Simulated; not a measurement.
# GeAg2S4Ba, a composed functional: a self-consistent calculation at fixed positions

Program: an electronic-structure code (development build), plane waves with its own PAW datasets. The cell is strained, with displaced atoms. It was generated, and needn't be a real material.

## Input

Lengths are in Å, energies in eV and positions fractional. Keys for the starting density, mixing and convergence are left out.

```yaml
crystal:
  lattice:
    - [-3.53419, 3.308093, 3.87172]
    - [3.432258, -3.413284, 3.874496]
    - [3.476331, 3.355425, -3.96131]
  atoms:
    - { symbol: Ge, position: [0.474807, 0.51686, 0.000865] }
    - { symbol: Ag, position: [0.73491, 0.256753, 0.536849] }
    - { symbol: Ag, position: [0.257685, 0.719689, 0.490372] }
    - { symbol: S, position: [0.520086, 0.519779, 0.343071] }
    - { symbol: S, position: [0.508789, 0.883245, 0.036856] }
    - { symbol: S, position: [0.170701, 0.175244, 0.661631] }
    - { symbol: S, position: [0.852746, 0.456996, 0.003818] }
    - { symbol: Ba, position: [0.022264, 0.013876, 0.029751] }
kpoints:
  mp_grid: { grid: [4, 4, 4], shift: [0.5, 0.0, 0.5] }
magnetization:
  spin_polarized: false
scf:
  occupations: { method: gaussian, width: 0.0164 }
  lower_state_search: "off"
hamiltonian:
  pseudopotentials: { kind: paw }
  xc: { exchange: r2scan, correlation: pbesol }
basis:
  ecutwfc: 500
```

## Result

- Free energy: -29148.6736 eV per cell, -3643.5842 eV per atom (its zero depends on the PAW datasets)
- Energy extrapolated to zero smearing: -29148.6736 eV per cell
- Valence electrons: 86
- k-points at the start of the run: 32
- Spin: not polarised

Electrons near each atom are the smooth valence density's integral over a sphere (radii in Å: Ge 1.40, Ag 1.40, S 1.32, Ba 1.40). The spheres may overlap, only waves up to 11 Å⁻¹ are summed, and the values aren't ionic charges.

| Atom | Electrons |
|---|---|
| Ge 1 | 13.87 |
| Ag 2 | 18.10 |
| Ag 3 | 18.03 |
| S 4 | 5.69 |
| S 5 | 5.52 |
| S 6 | 5.67 |
| S 7 | 5.48 |
| Ba 8 | 7.35 |

Long-wave Fourier components of the smooth valence density, as the integral over the cell of the density times exp(-iG·r), in electrons:

| h k l | d, Å | Re | Im |
|---|---|---|---|
| 1 0 -1 | 5.222 | -2.61 | -1.79 |
| 0 1 -1 | 5.119 | -10.7 | 0.36 |
| 0 1 0 | 5.088 | -12.6 | -1.31 |
| 1 0 0 | 4.982 | -11.8 | -2.34 |
| 1 -1 0 | 4.837 | -11.7 | 4.87 |
| 0 0 1 | 4.753 | -9.76 | 0.45 |
| 1 1 -1 | 3.871 | -19.2 | -4.34 |
| 1 -1 -1 | 3.453 | 31.5 | 3.77 |
| 1 -1 1 | 3.330 | 32.9 | -1.29 |
| 1 1 -2 | 3.058 | 36.1 | 0.02 |
| 0 2 -1 | 3.025 | 37.5 | 13.2 |
| 2 0 -1 | 3.020 | 36.5 | 13.9 |
| 1 1 0 | 2.948 | 35.6 | -4.61 |
| 2 -1 -1 | 2.879 | -14.4 | -10.7 |

This state isn't known to be the ground state.
